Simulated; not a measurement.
# O6Ba2YRu, a composed functional: a self-consistent calculation at fixed positions

Program: an electronic-structure code (development build), plane waves with its own PAW datasets. The cell is strained, with displaced atoms. It was generated, and needn't be a real material.

## Input

Lengths are in Å, energies in eV and positions fractional. Keys for the starting density, mixing and convergence are left out.

```yaml
crystal:
  lattice:
    - [0.078313, 4.222606, 4.251218]
    - [4.294004, 0.083143, 4.246388]
    - [4.232855, 4.156627, 0.144292]
  atoms:
    - { symbol: O, position: [0.759918, 0.289074, 0.259055] }
    - { symbol: O, position: [0.272955, 0.728966, 0.297687] }
    - { symbol: O, position: [0.317593, 0.719952, 0.71803] }
    - { symbol: O, position: [0.729109, 0.284276, 0.760502] }
    - { symbol: O, position: [0.294414, 0.273687, 0.725069] }
    - { symbol: O, position: [0.755043, 0.700373, 0.26081] }
    - { symbol: Ba, position: [0.23391, 0.214789, 0.248254] }
    - { symbol: Ba, position: [0.774359, 0.723828, 0.762973] }
    - { symbol: "Y", position: [0.016232, 0.98495, 0.005169] }
    - { symbol: Ru, position: [0.507183, 0.500562, 0.529578] }
kpoints:
  mp_grid: { grid: [4, 4, 4], shift: [0.0, 0.0, 0.0] }
magnetization:
  spin_polarized: false
scf:
  occupations: { method: tetrahedron }
  lower_state_search: "off"
hamiltonian:
  pseudopotentials: { kind: paw }
  xc: { exchange: { slater: 0.31, rpbe: 0.69 }, correlation: pbe }
basis:
  ecutwfc: 420
```

## Result

- Free energy: -24788.4386 eV per cell, -2478.8439 eV per atom (its zero depends on the PAW datasets)
- Valence electrons: 83
- k-points at the start of the run: 36
- Spin: not polarised

Electrons near each atom are the smooth valence density's integral over a sphere (radii in Å: O 0.95, Ba 1.40, Y 1.40, Ru 1.40). The spheres may overlap, only waves up to 11 Å⁻¹ are summed, and the values aren't ionic charges.

| Atom | Electrons |
|---|---|
| O 1 | 5.64 |
| O 2 | 5.68 |
| O 3 | 5.81 |
| O 4 | 5.71 |
| O 5 | 5.70 |
| O 6 | 5.70 |
| Ba 7 | 7.42 |
| Ba 8 | 7.39 |
| Y 9 | 9.04 |
| Ru 10 | 16.77 |

Long-wave Fourier components of the smooth valence density, as its integral over the cell times exp(-iG·r), in electrons:

| h k l | d, Å | Re | Im |
|---|---|---|---|
| 1 1 1 | 4.947 | -12.3 | 2.85 |
| 1 0 0 | 4.827 | -7.98 | 0.51 |
| 0 1 0 | 4.816 | -11.2 | 0.71 |
| 0 0 1 | 4.724 | -7.86 | 1.96 |
| 0 1 1 | 4.223 | 18.7 | -5.01 |
| 1 1 0 | 4.173 | 19.0 | -5.04 |
| 1 0 1 | 4.146 | 18.4 | -4.01 |
| 1 2 1 | 3.018 | 13.3 | -0.73 |
| 2 1 1 | 2.995 | 11.9 | -2.89 |
| 1 1 2 | 2.963 | 12.4 | 1.23 |
| 1 -1 0 | 2.954 | 12.8 | -3.46 |
| 1 0 -1 | 2.920 | 12.9 | 6.91 |
| 0 1 -1 | 2.890 | 12.2 | 1.35 |
| 1 2 2 | 2.574 | -0.85 | 3.10 |

This state isn't known to be the ground state.
